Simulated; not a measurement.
# Lu4Zn4, r2SCAN: a self-consistent calculation at fixed positions

Program: an electronic-structure code (development build), plane waves with its own PAW datasets. The cell is strained, with displaced atoms. It was generated, and needn't be a real material.

## Input

Lengths are in Å, energies in eV and positions fractional. Keys for the starting density, mixing and convergence are left out.

```yaml
crystal:
  lattice:
    - [7.171234, 0.010494, -0.11447]
    - [0.010494, 7.172659, 0.030246]
    - [-0.057235, 0.015123, 3.425675]
  atoms:
    - { symbol: Lu, position: [0.994017, 0.985059, 0.007262] }
    - { symbol: Lu, position: [0.999833, 0.495168, 0.979965] }
    - { symbol: Lu, position: [0.500151, 0.98955, 0.030549] }
    - { symbol: Lu, position: [0.483208, 0.491809, 0.97041] }
    - { symbol: Zn, position: [0.260008, 0.23763, 0.508964] }
    - { symbol: Zn, position: [0.252081, 0.743635, 0.470871] }
    - { symbol: Zn, position: [0.760385, 0.254342, 0.51083] }
    - { symbol: Zn, position: [0.738036, 0.758647, 0.486] }
kpoints:
  mp_grid: { grid: [3, 3, 5], shift: [0.5, 0.0, 0.5] }
magnetization:
  spin_polarized: false
scf:
  occupations: { method: fermi_dirac }
  lower_state_search: "off"
hamiltonian:
  pseudopotentials: { kind: paw }
  xc: r2scan
basis:
  ecutwfc: 500
```

## Result

- Free energy: -72280.2393 eV per cell, -9035.0299 eV per atom (its zero depends on the PAW datasets)
- Energy extrapolated to zero smearing: -72280.1572 eV per cell
- Valence electrons: 148
- k-points at the start of the run: 23
- Spin: not polarised

Electrons near each atom are the smooth valence density's integral over a sphere (radii in Å: Lu 1.40, Zn 1.40). The spheres may overlap, only waves up to 11 Å⁻¹ are summed, and the values aren't ionic charges.

| Atom | Electrons |
|---|---|
| Lu 1 | 22.79 |
| Lu 2 | 22.80 |
| Lu 3 | 22.82 |
| Lu 4 | 22.80 |
| Zn 5 | 11.28 |
| Zn 6 | 11.31 |
| Zn 7 | 11.26 |
| Zn 8 | 11.30 |

Long-wave Fourier components of the smooth valence density, as its integral over the cell times exp(-iG·r), in electrons:

| h k l | d, Å | Re | Im |
|---|---|---|---|
| 0 1 0 | 7.172 | 0.62 | 1.80 |
| 1 0 0 | 7.168 | -0.85 | -1.55 |
| 1 1 0 | 5.078 | -0.44 | 3.04 |
| 1 -1 0 | 5.062 | -0.18 | 2.85 |
| 0 2 0 | 3.586 | 37.6 | 8.42 |
| 2 0 0 | 3.584 | 37.8 | 6.62 |
| 0 0 1 | 3.424 | 36.5 | 0.03 |
| 1 2 0 | 3.211 | -2.73 | -0.91 |
| 2 1 0 | 3.210 | 3.13 | -1.15 |
| 1 -2 0 | 3.203 | 4.18 | -1.52 |
| 2 -1 0 | 3.202 | -3.72 | -3.83 |
| 1 0 -1 | 3.130 | 1.83 | -2.82 |
| 0 1 1 | 3.101 | 3.42 | -8.01 |
| 0 1 -1 | 3.080 | -4.47 | 10.9 |

This state isn't known to be the ground state.
